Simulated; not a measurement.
# Ca3Al7Ag2, PBE: a self-consistent calculation at fixed positions

Program: an electronic-structure code (development build), plane waves with its own PAW datasets. The cell is strained, with displaced atoms. It was generated, and needn't be a real material.

## Input

Lengths are in Å, energies in eV and positions fractional. Keys for the starting density, mixing and convergence are left out.

```yaml
crystal:
  lattice:
    - [2.827633, 4.748268, 0.010829]
    - [-2.999022, 4.84722, -0.041477]
    - [0.140325, -3.22664, 8.852814]
  atoms:
    - { symbol: Ca, position: [0.158415, 0.11412, 0.427225] }
    - { symbol: Ca, position: [0.852491, 0.842204, 0.564415] }
    - { symbol: Al, position: [0.562415, 0.606199, 0.251204] }
    - { symbol: Al, position: [0.103069, 0.56101, 0.271827] }
    - { symbol: Al, position: [0.571749, 0.082344, 0.220731] }
    - { symbol: Al, position: [0.919209, 0.393514, 0.756104] }
    - { symbol: Al, position: [0.472036, 0.425733, 0.752703] }
    - { symbol: Al, position: [0.450375, 0.904612, 0.765825] }
    - { symbol: Al, position: [0.499002, 0.533069, 0.5198] }
    - { symbol: Ca, position: [0.029346, 0.042951, 0.016551] }
    - { symbol: Ag, position: [0.389455, 0.307809, 0.007942] }
    - { symbol: Ag, position: [0.668033, 0.686564, 0.008762] }
kpoints:
  mp_grid: { grid: [4, 4, 2], shift: [0.5, 0.0, 0.0] }
magnetization:
  spin_polarized: false
scf:
  occupations: { method: fermi_dirac }
  lower_state_search: "off"
hamiltonian:
  pseudopotentials: { kind: paw }
  xc: pbe
basis:
  ecutwfc: 420
```

## Result

- Free energy: -24396.4321 eV per cell, -2033.0360 eV per atom (its zero depends on the PAW datasets)
- Energy extrapolated to zero smearing: -24396.3511 eV per cell
- Valence electrons: 89
- k-points at the start of the run: 16
- Spin: not polarised

Electrons near each atom are the smooth valence density's integral over a sphere (radii in Å: Ca 1.40, Al 1.40, Ag 1.40). The spheres may overlap, only waves up to 11 Å⁻¹ are summed, and the values aren't ionic charges.

| Atom | Electrons |
|---|---|
| Ca 1 | 8.51 |
| Ca 2 | 8.53 |
| Al 3 | 2.13 |
| Al 4 | 2.06 |
| Al 5 | 2.22 |
| Al 6 | 2.11 |
| Al 7 | 2.23 |
| Al 8 | 2.13 |
| Al 9 | 2.17 |
| Ca 10 | 8.43 |
| Ag 11 | 18.23 |
| Ag 12 | 18.26 |

Long-wave Fourier components of the smooth valence density, as its integral over the cell times exp(-iG·r), in electrons:

| h k l | d, Å | Re | Im |
|---|---|---|---|
| 0 0 1 | 8.841 | 26.4 | -2.91 |
| 0 1 0 | 4.949 | 0.93 | -0.52 |
| 1 0 0 | 4.832 | -9.12 | 2.36 |
| 0 1 -1 | 4.755 | -8.18 | -2.91 |
| 1 1 -1 | 4.724 | -3.19 | -0.84 |
| 1 0 -1 | 4.580 | -14.6 | 2.64 |
| 1 1 0 | 4.501 | -11.3 | -1.99 |
| 0 0 2 | 4.421 | 40.4 | -4.31 |
| 0 1 1 | 3.985 | -14.2 | -4.80 |
| 1 0 1 | 3.966 | -22.8 | 2.51 |
| 1 1 -2 | 3.897 | -17.8 | -0.92 |
| 0 1 -2 | 3.695 | -5.02 | -1.41 |
| 1 0 -2 | 3.579 | -14.2 | 0.93 |
| 1 1 1 | 3.547 | -9.26 | -0.14 |

This state isn't known to be the ground state.
